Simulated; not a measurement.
# Pd3Ti, HSE06: a self-consistent calculation at fixed positions

Program: an electronic-structure code (development build), plane waves with its own PAW datasets. The cell is a known structure type with other elements put in, at an estimated volume. It was generated, and needn't be a real material.

## Input

Lengths are in Å, energies in eV and positions fractional. Keys for the starting density, mixing and convergence are left out.

```yaml
crystal:
  lattice:
    - [3.84111647, 0.0, 0.0]
    - [0.0, 3.84111647, 0.0]
    - [0.0, 0.0, 3.84111647]
  atoms:
    - { symbol: Pd, position: [0.0, 0.5, 0.5], spin: 1.0 }
    - { symbol: Pd, position: [0.5, 0.0, 0.5], spin: -1.0 }
    - { symbol: Pd, position: [0.5, 0.5, 0.0], spin: 1.0 }
    - { symbol: Ti, position: [0.0, 0.0, 0.0], spin: -1.0 }
kpoints:
  mp_grid: { grid: [3, 3, 3], shift: [0, 0, 0] }
magnetization:
  spin_polarized: true
scf:
  occupations: { method: fermi_dirac, width: 0.0523 }
hamiltonian:
  pseudopotentials: { kind: paw }
  xc: hse06
basis:
  ecutwfc: 420
```

## Result

The hybrid ran on the mesh above. Its free energy and density were then corrected to a 5×5×5 mesh, by adding the change that a PBE run showed between the two meshes.

- Free energy: -23427.7295 eV per cell, -5856.9324 eV per atom (its zero depends on the PAW datasets)
- Valence electrons: 66
- Spin: collinear
- Total spin moment of the cell: about -0.1 μB

Electrons near each atom are the smooth valence density's integral over a sphere (radii in Å: Pd 1.40, Ti 1.40). The spheres may overlap, only waves up to 11 Å⁻¹ are summed, and the values aren't ionic charges. The spin moments are the program's own, from other spheres that don't overlap.

| Atom | Electrons | Spin moment, μB |
|---|---|---|
| Pd 1 | 17.60 | 0.00 |
| Pd 2 | 17.60 | 0.00 |
| Pd 3 | 17.60 | 0.01 |
| Ti 4 | 10.87 | -0.08 |

Long-wave Fourier components of the smooth valence density, as its integral over the cell times exp(-iG·r), in electrons:

| h k l | d, Å | Re | Im |
|---|---|---|---|
| 0 0 1 | 3.841 | -5.22 | 0.00 |
| 0 1 0 | 3.841 | -5.22 | 0.00 |
| 1 0 0 | 3.841 | -5.22 | 0.00 |
| 0 1 1 | 2.716 | -4.13 | 0.00 |
| 0 1 -1 | 2.716 | -4.13 | 0.00 |
| 1 0 1 | 2.716 | -4.13 | 0.00 |
| 1 0 -1 | 2.716 | -4.13 | 0.00 |
| 1 1 0 | 2.716 | -4.14 | 0.00 |
| 1 -1 0 | 2.716 | -4.14 | 0.00 |
| 1 1 1 | 2.218 | 30.9 | 0.00 |
| 1 1 -1 | 2.218 | 30.9 | 0.00 |
| 1 -1 1 | 2.218 | 30.9 | 0.00 |
| 1 -1 -1 | 2.218 | 30.9 | 0.00 |
| 0 0 2 | 1.921 | 25.3 | 0.00 |

This state isn't known to be the ground state.
